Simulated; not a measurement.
# H2Cl2, a composed functional: a self-consistent calculation at fixed positions

Program: an electronic-structure code (development build), plane waves with its own PAW datasets. The cell is a known structure type with other elements put in, at an estimated volume. It was generated, and needn't be a real material.

## Input

Lengths are in Å, energies in eV and positions fractional. Keys for the starting density, mixing and convergence are left out.

```yaml
crystal:
  lattice:
    - [-2.587489, 0.0, 2.910925]
    - [0.0, -5.340501, 0.0]
    - [2.587489, 0.0, 2.910925]
  atoms:
    - { symbol: H, position: [0.925, 0.821, 0.075] }
    - { symbol: H, position: [0.075, 0.321, 0.925] }
    - { symbol: Cl, position: [0.75, 0.0, 0.25] }
    - { symbol: Cl, position: [0.25, 0.5, 0.75] }
kpoints:
  mp_grid: { grid: [5, 4, 5], shift: [0.5, 0.5, 0.5] }
magnetization:
  spin_polarized: false
scf:
  occupations: { method: gaussian, width: 0.0993 }
  lower_state_search: "off"
hamiltonian:
  pseudopotentials: { kind: paw }
  xc: { exchange: r2scan, correlation: pbesol }
basis:
  ecutwfc: 500
```

## Result

- Free energy: -2207.5865 eV per cell, -551.8966 eV per atom (its zero depends on the PAW datasets)
- Energy extrapolated to zero smearing: -2207.5865 eV per cell
- Valence electrons: 16
- k-points at the start of the run: 18
- Spin: not polarised

Electrons near each atom are the smooth valence density's integral over a sphere (radii in Å: H 0.66, Cl 1.28). The spheres may overlap, only waves up to 11 Å⁻¹ are summed, and the values aren't ionic charges.

| Atom | Electrons |
|---|---|
| H 1 | 0.72 |
| H 2 | 0.72 |
| Cl 3 | 6.34 |
| Cl 4 | 6.34 |

Long-wave Fourier components of the smooth valence density, as its integral over the cell times exp(-iG·r), in electrons:

| h k l | d, Å | Re | Im |
|---|---|---|---|
| 0 0 1 | 3.868 | 1.18 | 0.00 |
| 1 0 0 | 3.868 | 1.18 | 0.00 |
| 0 1 1 | 3.133 | 0.52 | -7.65 |
| 0 1 -1 | 3.133 | -0.52 | 7.65 |
| 1 1 0 | 3.133 | -0.52 | 7.65 |
| 1 -1 0 | 3.133 | 0.52 | 7.65 |
| 1 0 1 | 2.911 | 7.52 | 0.00 |
| 0 2 0 | 2.670 | 5.34 | 0.90 |
| 1 0 -1 | 2.587 | -5.02 | 0.00 |
| 1 1 -1 | 2.329 | -0.47 | 0.44 |
| 1 -1 -1 | 2.329 | 0.47 | 0.44 |
| 0 2 1 | 2.197 | -0.38 | 0.43 |
| 0 2 -1 | 2.197 | -0.38 | 0.43 |
| 1 2 0 | 2.197 | -0.38 | 0.43 |

This state isn't known to be the ground state.
